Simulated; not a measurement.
# CdF, r2SCAN0: a self-consistent calculation at fixed positions

Program: an electronic-structure code (development build), plane waves with its own PAW datasets. The cell is a known structure type with other elements put in, then strained and with its atoms displaced. It was generated, and needn't be a real material.

## Input

Lengths are in Å, energies in eV and positions fractional. Keys for the starting density, mixing and convergence are left out.

```yaml
crystal:
  lattice:
    - [-0.000716, 2.429674, 2.428578]
    - [2.428207, 1.0e-06, 2.427862]
    - [2.427129, 2.42788, 0.001078]
  atoms:
    - { symbol: Cd, position: [0.039921, 0.018146, 0.960439] }
    - { symbol: F, position: [0.519158, 0.471775, 0.505046] }
kpoints:
  mp_grid: { grid: [4, 4, 4], shift: [0, 0, 0] }
magnetization:
  spin_polarized: false
scf:
  occupations: { method: fermi_dirac }
hamiltonian:
  pseudopotentials: { kind: paw }
  xc: r2scan0
basis:
  ecutwfc: 500
```

## Result

The hybrid ran on the mesh above. Its free energy and density were then corrected to a 6×6×6 mesh, by adding the change that an r2SCAN run showed between the two meshes.

- Free energy: -9076.6632 eV per cell, -4538.3316 eV per atom (its zero depends on the PAW datasets)
- Valence electrons: 27
- k-points at the start of the run: 36
- Spin: not polarised

Electrons near each atom are the smooth valence density's integral over a sphere (radii in Å: Cd 1.40, F 0.96). The spheres may overlap, only waves up to 11 Å⁻¹ are summed, and the values aren't ionic charges.

| Atom | Electrons |
|---|---|
| Cd 1 | 18.60 |
| F 2 | 6.76 |

Long-wave Fourier components of the smooth valence density, as its integral over the cell times exp(-iG·r), in electrons:

| h k l | d, Å | Re | Im |
|---|---|---|---|
| 1 0 0 | 2.805 | 7.20 | -2.55 |
| 1 1 1 | 2.804 | 7.48 | -1.62 |
| 0 1 0 | 2.804 | 7.54 | -2.39 |
| 0 0 1 | 2.802 | 7.17 | 3.32 |
| 1 0 1 | 2.429 | 16.2 | -0.76 |
| 0 1 1 | 2.428 | 16.1 | 2.23 |
| 1 1 0 | 2.428 | 15.5 | -3.81 |
| 1 -1 0 | 1.718 | 10.6 | -2.00 |
| 2 1 1 | 1.718 | 10.3 | -3.02 |
| 1 2 1 | 1.717 | 10.6 | -1.05 |
| 1 0 -1 | 1.717 | 9.91 | -3.90 |
| 1 1 2 | 1.716 | 10.8 | 0.97 |
| 0 1 -1 | 1.716 | 10.3 | -1.99 |
| 2 0 1 | 1.465 | 3.01 | -0.72 |

This state isn't known to be the ground state.
